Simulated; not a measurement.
# CoC3N2S2, r2SCAN: a self-consistent calculation at fixed positions

Program: an electronic-structure code (development build), plane waves with its own PAW datasets. The cell is a crystal's, with a point defect. It was generated, and needn't be a real material.

## Input

Lengths are in Å, energies in eV and positions fractional. Keys for the starting density, mixing and convergence are left out.

```yaml
crystal:
  lattice:
    - [-0.034033, 3.801344, 0.020877]
    - [5.378763, -1.949076, -0.011038]
    - [1.706255, -0.048639, -5.994931]
  atoms:
    - { symbol: Co, position: [0.008807, 0.009056, 0.006228] }
    - { symbol: C, position: [0.75031, 0.518831, 0.785625] }
    - { symbol: C, position: [0.232748, 0.478659, 0.217246] }
    - { symbol: "N", position: [0.842798, 0.724653, 0.83092] }
    - { symbol: "N", position: [0.126511, 0.291628, 0.174682] }
    - { symbol: S, position: [0.607733, 0.223403, 0.740128] }
    - { symbol: S, position: [0.385438, 0.758414, 0.263874] }
    - { symbol: C, position: [0.010958, 0.958754, 0.480855] }
kpoints:
  mp_grid: { grid: [5, 4, 3], shift: [0.5, 0.5, 0.5] }
magnetization:
  spin_polarized: false
scf:
  occupations: { method: fermi_dirac }
  lower_state_search: "off"
hamiltonian:
  pseudopotentials: { kind: paw }
  xc: r2scan
basis:
  ecutwfc: 500
```

## Result

- Free energy: -8457.0953 eV per cell, -1057.1369 eV per atom (its zero depends on the PAW datasets)
- Energy extrapolated to zero smearing: -8456.9794 eV per cell
- Valence electrons: 51
- k-points at the start of the run: 30
- Spin: not polarised

Electrons near each atom are the smooth valence density's integral over a sphere (radii in Å: Co 1.39, C 1.06, N 1.02, S 1.32). The spheres may overlap, only waves up to 11 Å⁻¹ are summed, and the values aren't ionic charges.

| Atom | Electrons |
|---|---|
| Co 1 | 16.34 |
| C 2 | 4.61 |
| C 3 | 5.18 |
| N 4 | 5.22 |
| N 5 | 5.50 |
| S 6 | 5.54 |
| S 7 | 5.69 |
| C 8 | 2.97 |

Long-wave Fourier components of the smooth valence density, as its integral over the cell times exp(-iG·r), in electrons:

| h k l | d, Å | Re | Im |
|---|---|---|---|
| 0 0 1 | 5.995 | 17.1 | -1.09 |
| 0 1 0 | 5.156 | 11.0 | 0.06 |
| 0 1 1 | 4.577 | 9.82 | -1.60 |
| 1 -1 0 | 3.583 | 16.3 | 0.16 |
| 1 0 0 | 3.550 | 16.0 | -0.61 |
| 0 1 -1 | 3.468 | 9.75 | -1.25 |
| 1 -1 -1 | 3.229 | 0.05 | 0.93 |
| 1 0 1 | 3.173 | 0.16 | -1.81 |
| 0 0 2 | 2.997 | 2.03 | -0.17 |
| 0 1 2 | 2.968 | 12.1 | -0.30 |
| 1 0 -1 | 2.948 | 24.5 | 1.29 |
| 1 -1 1 | 2.942 | 24.7 | 0.79 |
| 0 2 1 | 2.646 | 12.7 | -2.69 |
| 0 2 0 | 2.578 | 7.39 | -0.25 |

This state isn't known to be the ground state.
